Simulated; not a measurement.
# Ir4Ce2Sn4, r2SCAN: a self-consistent calculation at fixed positions

Program: an electronic-structure code (development build), plane waves with its own PAW datasets. The cell matches entry 1528056 of the Crystallography Open Database, at 1.001 times its volume per atom.

## Input

Lengths are in Å, energies in eV and positions fractional. Keys for the starting density, mixing and convergence are left out.

```yaml
crystal:
  lattice:
    - [4.500984, 0.0, 0.0]
    - [0.0, 4.500984, 0.0]
    - [0.0, 0.0, 10.04843]
  atoms:
    - { symbol: Ir, position: [0.0, 0.5, 0.6391] }
    - { symbol: Ir, position: [0.5, 0.0, 0.3609] }
    - { symbol: Ce, position: [0.0, 0.5, 0.2434] }
    - { symbol: Ce, position: [0.5, 0.0, 0.7566] }
    - { symbol: Sn, position: [0.0, 0.0, 0.5] }
    - { symbol: Sn, position: [0.5, 0.5, 0.5] }
    - { symbol: Ir, position: [0.0, 0.0, 0.0] }
    - { symbol: Ir, position: [0.5, 0.5, 0.0] }
    - { symbol: Sn, position: [0.0, 0.5, 0.894] }
    - { symbol: Sn, position: [0.5, 0.0, 0.106] }
kpoints:
  mp_grid: { grid: [4, 4, 2], shift: [0.5, 0.5, 0.5] }
magnetization:
  spin_polarized: false
scf:
  occupations: { method: fermi_dirac }
  lower_state_search: standard
hamiltonian:
  pseudopotentials: { kind: paw }
  xc: r2scan
basis:
  ecutwfc: 500
```

## Result

- Free energy: -85133.4206 eV per cell, -8513.3421 eV per atom (its zero depends on the PAW datasets)
- Energy extrapolated to zero smearing: -85133.1886 eV per cell
- Valence electrons: 148
- k-points at the start of the run: 3
- Spin: not polarised

Electrons near each atom are the smooth valence density's integral over a sphere (radii in Å: Ir 1.40, Ce 1.40, Sn 1.40). The spheres may overlap, only waves up to 11 Å⁻¹ are summed, and the values aren't ionic charges.

| Atom | Electrons |
|---|---|
| Ir 1 | 16.20 |
| Ir 2 | 16.20 |
| Ce 3 | 9.22 |
| Ce 4 | 9.22 |
| Sn 5 | 12.54 |
| Sn 6 | 12.54 |
| Ir 7 | 16.35 |
| Ir 8 | 16.35 |
| Sn 9 | 12.93 |
| Sn 10 | 12.93 |

Long-wave Fourier components of the smooth valence density, as its integral over the cell times exp(-iG·r), in electrons:

| h k l | d, Å | Re | Im |
|---|---|---|---|
| 0 0 1 | 10.048 | 6.82 | 0.00 |
| 0 0 2 | 5.024 | 34.3 | 0.00 |
| 0 1 1 | 4.108 | 0.00 | -18.5 |
| 0 1 -1 | 4.108 | 0.00 | 18.5 |
| 1 0 1 | 4.108 | 0.00 | 18.5 |
| 1 0 -1 | 4.108 | 0.00 | -18.5 |
| 0 1 2 | 3.353 | 0.00 | 5.39 |
| 0 1 -2 | 3.353 | 0.00 | -5.39 |
| 1 0 2 | 3.353 | 0.00 | -5.39 |
| 1 0 -2 | 3.353 | 0.00 | 5.39 |
| 0 0 3 | 3.349 | 14.8 | 0.00 |
| 1 1 0 | 3.183 | -9.76 | 0.00 |
| 1 -1 0 | 3.183 | -9.76 | 0.00 |
| 1 1 1 | 3.034 | 3.47 | 0.00 |

This state isn't known to be the ground state.
